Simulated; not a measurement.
# BiCm, PBE: a self-consistent calculation at fixed positions

Program: an electronic-structure code (development build), plane waves with its own PAW datasets. The cell is strained, with displaced atoms. It was generated, and needn't be a real material.

## Input

Lengths are in Å, energies in eV and positions fractional. Keys for the starting density, mixing and convergence are left out.

```yaml
crystal:
  lattice:
    - [-0.007675, 3.207472, 3.236928]
    - [3.213293, -0.014583, 3.243835]
    - [3.182885, 3.183971, 0.015825]
  atoms:
    - { symbol: Bi, position: [0.030874, 0.064236, 0.022556] }
    - { symbol: Cm, position: [0.516445, 0.435636, 0.565391] }
kpoints:
  mp_grid: { grid: [5, 5, 5], shift: [0.0, 0.5, 0.5] }
magnetization:
  spin_polarized: false
scf:
  occupations: { method: fermi_dirac }
  lower_state_search: "off"
hamiltonian:
  pseudopotentials: { kind: paw }
  xc: pbe
basis:
  ecutwfc: 420
```

## Result

- Free energy: -28586.8981 eV per cell, -14293.4491 eV per atom (its zero depends on the PAW datasets)
- Energy extrapolated to zero smearing: -28586.5224 eV per cell
- Valence electrons: 33
- k-points at the start of the run: 63
- Spin: not polarised

Electrons near each atom are the smooth valence density's integral over a sphere (radii in Å: Bi 1.40, Cm 1.40). The spheres may overlap, only waves up to 11 Å⁻¹ are summed, and the values aren't ionic charges.

| Atom | Electrons |
|---|---|
| Bi 1 | 13.09 |
| Cm 2 | 15.51 |

Long-wave Fourier components of the smooth valence density, as its integral over the cell times exp(-iG·r), in electrons:

| h k l | d, Å | Re | Im |
|---|---|---|---|
| 0 1 0 | 3.729 | -1.72 | -8.46 |
| 1 0 0 | 3.719 | -2.02 | -0.68 |
| 1 1 1 | 3.707 | -4.36 | -5.30 |
| 0 0 1 | 3.682 | -1.02 | 3.26 |
| 1 1 0 | 3.232 | 16.9 | -1.75 |
| 1 0 1 | 3.203 | 16.9 | -7.83 |
| 0 1 1 | 3.202 | 17.5 | -4.46 |
| 1 2 1 | 2.283 | 8.87 | -2.92 |
| 2 1 1 | 2.278 | 9.95 | -5.79 |
| 1 -1 0 | 2.278 | 11.3 | -2.23 |
| 0 1 -1 | 2.272 | 9.91 | 3.61 |
| 1 0 -1 | 2.267 | 11.8 | 1.79 |
| 1 1 2 | 2.251 | 9.27 | -7.47 |
| 1 2 0 | 1.950 | -1.86 | -6.91 |

This state isn't known to be the ground state.
